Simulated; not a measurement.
# Cr2F6Pb2, r2SCAN: a self-consistent calculation at fixed positions

Program: an electronic-structure code (development build), plane waves with its own PAW datasets. The cell is a known structure type with other elements put in, at an estimated volume. It was generated, and needn't be a real material.

## Input

Lengths are in Å, energies in eV and positions fractional. Keys for the starting density, mixing and convergence are left out.

```yaml
crystal:
  lattice:
    - [4.08132009, 0.0, 0.0]
    - [0.0, 4.08132009, 0.0]
    - [0.0, 0.0, 8.16264018]
  atoms:
    - { symbol: Cr, position: [0.5, 0.5, 0.25] }
    - { symbol: Cr, position: [0.5, 0.5, 0.75] }
    - { symbol: F, position: [0.0, 0.5, 0.25] }
    - { symbol: F, position: [0.0, 0.5, 0.75] }
    - { symbol: F, position: [0.5, 0.0, 0.25] }
    - { symbol: F, position: [0.5, 0.0, 0.75] }
    - { symbol: F, position: [0.5, 0.5, 0.0] }
    - { symbol: F, position: [0.5, 0.5, 0.5] }
    - { symbol: Pb, position: [0.0, 0.0, 0.0] }
    - { symbol: Pb, position: [0.0, 0.0, 0.5] }
kpoints:
  mp_grid: { grid: [5, 5, 3], shift: [0.0, 0.0, 0.0] }
magnetization:
  spin_polarized: true
scf:
  occupations: { method: fermi_dirac }
hamiltonian:
  pseudopotentials: { kind: paw }
  xc: r2scan
total_charge: -1
basis:
  ecutwfc: 500
```

## Result

- Free energy: -35456.6065 eV per cell, -3545.6606 eV per atom (its zero depends on the PAW datasets)
- Energy extrapolated to zero smearing: -35456.5397 eV per cell
- Valence electrons: 99
- k-points at the start of the run: 12
- Spin: collinear
- Total spin moment of the cell: about 8.0 μB

Electrons near each atom are the smooth valence density's integral over a sphere (radii in Å: Cr 1.40, F 0.96, Pb 1.40). The spheres may overlap, only waves up to 11 Å⁻¹ are summed, and the values aren't ionic charges. The spin moments are the program's own, from other spheres that don't overlap.

| Atom | Electrons | Spin moment, μB |
|---|---|---|
| Cr 1 | 13.63 | 3.26 |
| Cr 2 | 13.63 | 3.26 |
| F 3 | 6.78 | 0.04 |
| F 4 | 6.78 | 0.04 |
| F 5 | 6.78 | 0.04 |
| F 6 | 6.78 | 0.04 |
| F 7 | 6.78 | 0.04 |
| F 8 | 6.78 | 0.04 |
| Pb 9 | 11.96 | -0.04 |
| Pb 10 | 11.96 | -0.04 |

Long-wave Fourier components of the smooth valence density, as its integral over the cell times exp(-iG·r), in electrons:

| h k l | d, Å | Re | Im |
|---|---|---|---|
| 0 0 2 | 4.081 | -15.0 | 0.00 |
| 0 1 0 | 4.081 | -15.0 | 0.00 |
| 1 0 0 | 4.081 | -15.0 | 0.00 |
| 0 1 2 | 2.886 | 22.0 | 0.00 |
| 0 1 -2 | 2.886 | 22.0 | 0.00 |
| 1 0 2 | 2.886 | 22.0 | 0.00 |
| 1 0 -2 | 2.886 | 22.0 | 0.00 |
| 1 1 0 | 2.886 | 22.0 | 0.00 |
| 1 -1 0 | 2.886 | 22.0 | 0.00 |
| 1 1 2 | 2.356 | 23.3 | 0.00 |
| 1 1 -2 | 2.356 | 23.3 | 0.00 |
| 1 -1 2 | 2.356 | 23.3 | 0.00 |
| 1 -1 -2 | 2.356 | 23.3 | 0.00 |
| 0 0 4 | 2.041 | 47.4 | 0.00 |

This state isn't known to be the ground state.
